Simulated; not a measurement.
# ZrF6Ba2, PBE: a self-consistent calculation at fixed positions

Program: an electronic-structure code (development build), plane waves with its own PAW datasets. The cell is a known structure type with other elements put in, at an estimated volume. It was generated, and needn't be a real material.

## Input

Lengths are in Å, energies in eV and positions fractional. Keys for the starting density, mixing and convergence are left out.

```yaml
crystal:
  lattice:
    - [2.813486, 4.873096, 0.0]
    - [-2.813486, 4.873096, 0.0]
    - [0.0, 0.0, 5.270231]
  atoms:
    - { symbol: Zr, position: [0.0, 0.0, 0.0] }
    - { symbol: F, position: [0.6724, 0.3276, 0.255] }
    - { symbol: F, position: [0.0, 0.6724, 0.255] }
    - { symbol: F, position: [0.3276, 0.0, 0.255] }
    - { symbol: F, position: [0.0, 0.3276, 0.745] }
    - { symbol: F, position: [0.3276, 0.6724, 0.745] }
    - { symbol: F, position: [0.6724, 0.0, 0.745] }
    - { symbol: Ba, position: [0.3333, 0.3334, 0.5] }
    - { symbol: Ba, position: [0.6667, 0.6666, 0.5] }
kpoints:
  mp_grid: { grid: [4, 4, 4], shift: [0.0, 0.0, 0.0] }
magnetization:
  spin_polarized: false
scf:
  occupations: { method: gaussian, width: 0.1776 }
  lower_state_search: "off"
hamiltonian:
  pseudopotentials: { kind: paw }
  xc: pbe
basis:
  ecutwfc: 420
```

## Result

- Free energy: -20940.1672 eV per cell, -2326.6852 eV per atom (its zero depends on the PAW datasets)
- Energy extrapolated to zero smearing: -20940.0582 eV per cell
- Valence electrons: 74
- k-points at the start of the run: 24
- Spin: not polarised

Electrons near each atom are the smooth valence density's integral over a sphere (radii in Å: Zr 1.40, F 0.96, Ba 1.40). The spheres may overlap, only waves up to 11 Å⁻¹ are summed, and the values aren't ionic charges.

| Atom | Electrons |
|---|---|
| Zr 1 | 10.04 |
| F 2 | 6.79 |
| F 3 | 6.79 |
| F 4 | 6.79 |
| F 5 | 6.79 |
| F 6 | 6.79 |
| F 7 | 6.79 |
| Ba 8 | 7.79 |
| Ba 9 | 7.79 |

Long-wave Fourier components of the smooth valence density, as its integral over the cell times exp(-iG·r), in electrons:

| h k l | d, Å | Re | Im |
|---|---|---|---|
| 0 0 1 | 5.270 | -5.68 | 0.00 |
| 0 1 0 | 4.873 | 3.16 | 0.00 |
| 1 0 0 | 4.873 | 3.16 | 0.00 |
| 1 1 0 | 4.873 | 3.16 | 0.00 |
| 0 1 1 | 3.578 | 11.8 | 0.00 |
| 0 1 -1 | 3.578 | 11.8 | 0.00 |
| 1 0 1 | 3.578 | 11.7 | 0.00 |
| 1 0 -1 | 3.578 | 11.7 | 0.00 |
| 1 1 1 | 3.578 | 11.7 | 0.00 |
| 1 1 -1 | 3.578 | 11.7 | 0.00 |
| 1 2 0 | 2.813 | -4.18 | 0.00 |
| 1 -1 0 | 2.813 | -4.18 | 0.00 |
| 2 1 0 | 2.813 | -4.18 | 0.00 |
| 0 0 2 | 2.635 | -20.0 | 0.00 |

This state isn't known to be the ground state.
